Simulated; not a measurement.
# Sr3P2, r2SCAN: a self-consistent calculation at fixed positions

Program: an electronic-structure code (development build), plane waves with its own PAW datasets. The cell is a known structure type with other elements put in, at an estimated volume, with no exact symmetry. It was generated, and needn't be a real material.

## Input

Lengths are in Å, energies in eV and positions fractional. Keys for the starting density, mixing and convergence are left out.

```yaml
crystal:
  lattice:
    - [5.00568619, 0.01904945, 0.09973455]
    - [0.01904945, 5.00443078, -0.0409347]
    - [0.09973455, -0.0409347, 5.05928069]
  atoms:
    - { symbol: Sr, position: [0.010349, 0.493558, 0.500596] }
    - { symbol: Sr, position: [0.504537, 0.003977, 0.504031] }
    - { symbol: Sr, position: [0.504313, 0.497749, 0.007066] }
    - { symbol: P, position: [0.495813, 0.495939, 0.492472] }
    - { symbol: P, position: [0.003911, 0.999562, 0.996136] }
kpoints:
  mp_grid: { grid: [4, 4, 4], shift: [0.5, 0.5, 0.5] }
magnetization:
  spin_polarized: false
scf:
  occupations: { method: fermi_dirac }
  lower_state_search: "off"
hamiltonian:
  pseudopotentials: { kind: paw }
  xc: r2scan
basis:
  ecutwfc: 500
```

## Result

- Free energy: -12184.6389 eV per cell, -2436.9278 eV per atom (its zero depends on the PAW datasets)
- Energy extrapolated to zero smearing: -12184.6387 eV per cell
- Valence electrons: 40
- k-points at the start of the run: 32
- Spin: not polarised

Electrons near each atom are the smooth valence density's integral over a sphere (radii in Å: Sr 1.40, P 1.39). The spheres may overlap, only waves up to 11 Å⁻¹ are summed, and the values aren't ionic charges.

| Atom | Electrons |
|---|---|
| Sr 1 | 8.34 |
| Sr 2 | 8.33 |
| Sr 3 | 8.31 |
| P 4 | 5.39 |
| P 5 | 4.24 |

Long-wave Fourier components of the smooth valence density, as its integral over the cell times exp(-iG·r), in electrons:

| h k l | d, Å | Re | Im |
|---|---|---|---|
| 0 0 1 | 5.056 | -7.37 | -0.21 |
| 0 1 0 | 5.004 | -7.33 | -0.67 |
| 1 0 0 | 5.003 | -7.34 | -0.27 |
| 1 0 1 | 3.629 | -0.11 | 0.71 |
| 0 1 -1 | 3.586 | -0.17 | -0.20 |
| 1 1 0 | 3.552 | -0.21 | 0.46 |
| 0 1 1 | 3.527 | -0.25 | 0.92 |
| 1 -1 0 | 3.524 | -0.23 | 0.31 |
| 1 0 -1 | 3.487 | -0.29 | 0.04 |
| 1 -1 1 | 2.946 | 13.4 | -1.12 |
| 1 1 1 | 2.929 | 13.4 | -0.94 |
| 1 1 -1 | 2.884 | 13.1 | -0.16 |
| 1 -1 -1 | 2.838 | 12.8 | -0.33 |
| 0 0 2 | 2.528 | 13.3 | -0.32 |

This state isn't known to be the ground state.
